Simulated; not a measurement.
# OIn2Ga2, PBE: a self-consistent calculation at fixed positions

Program: an electronic-structure code (development build), plane waves with its own PAW datasets. The cell is a known structure type with other elements put in, at an estimated volume. It was generated, and needn't be a real material.

## Input

Lengths are in Å, energies in eV and positions fractional. Keys for the starting density, mixing and convergence are left out.

```yaml
crystal:
  lattice:
    - [0.0, 4.24701, 0.0]
    - [4.24701, 0.0, 0.0]
    - [2.123505, 2.123505, -5.244055]
  atoms:
    - { symbol: O, position: [0.0, 0.0, 0.0] }
    - { symbol: In, position: [0.75, 0.25, 0.5] }
    - { symbol: In, position: [0.25, 0.75, 0.5] }
    - { symbol: Ga, position: [0.3814, 0.3814, 0.2372] }
    - { symbol: Ga, position: [0.6186, 0.6186, 0.7628] }
kpoints:
  mp_grid: { grid: [5, 5, 4], shift: [0.0, 0.0, 0.5] }
magnetization:
  spin_polarized: false
scf:
  occupations: { method: fermi_dirac }
  lower_state_search: "off"
hamiltonian:
  pseudopotentials: { kind: paw }
  xc: pbe
basis:
  ecutwfc: 420
```

## Result

- Free energy: -19323.1507 eV per cell, -3864.6301 eV per atom (its zero depends on the PAW datasets)
- Energy extrapolated to zero smearing: -19323.0975 eV per cell
- Valence electrons: 58
- k-points at the start of the run: 30
- Spin: not polarised

Electrons near each atom are the smooth valence density's integral over a sphere (radii in Å: O 0.95, In 1.40, Ga 1.40). The spheres may overlap, only waves up to 11 Å⁻¹ are summed, and the values aren't ionic charges.

| Atom | Electrons |
|---|---|
| O 1 | 5.28 |
| In 2 | 11.79 |
| In 3 | 11.79 |
| Ga 4 | 12.28 |
| Ga 5 | 12.28 |

Long-wave Fourier components of the smooth valence density, as its integral over the cell times exp(-iG·r), in electrons:

| h k l | d, Å | Re | Im |
|---|---|---|---|
| 0 0 1 | 5.244 | -13.7 | 0.00 |
| 0 1 0 | 3.937 | -9.94 | 0.00 |
| 0 1 1 | 3.937 | -9.94 | 0.00 |
| 1 0 0 | 3.937 | -9.94 | 0.00 |
| 1 0 1 | 3.937 | -9.94 | 0.00 |
| 1 1 1 | 3.003 | 7.58 | 0.00 |
| 1 -1 0 | 3.003 | 7.57 | 0.00 |
| 0 1 2 | 2.699 | 14.7 | 0.00 |
| 0 1 -1 | 2.699 | 14.7 | 0.00 |
| 1 0 2 | 2.699 | 14.7 | 0.00 |
| 1 0 -1 | 2.699 | 14.7 | 0.00 |
| 0 0 2 | 2.622 | 0.93 | 0.00 |
| 1 1 0 | 2.606 | 18.4 | 0.00 |
| 1 1 2 | 2.606 | 18.4 | 0.00 |

This state isn't known to be the ground state.
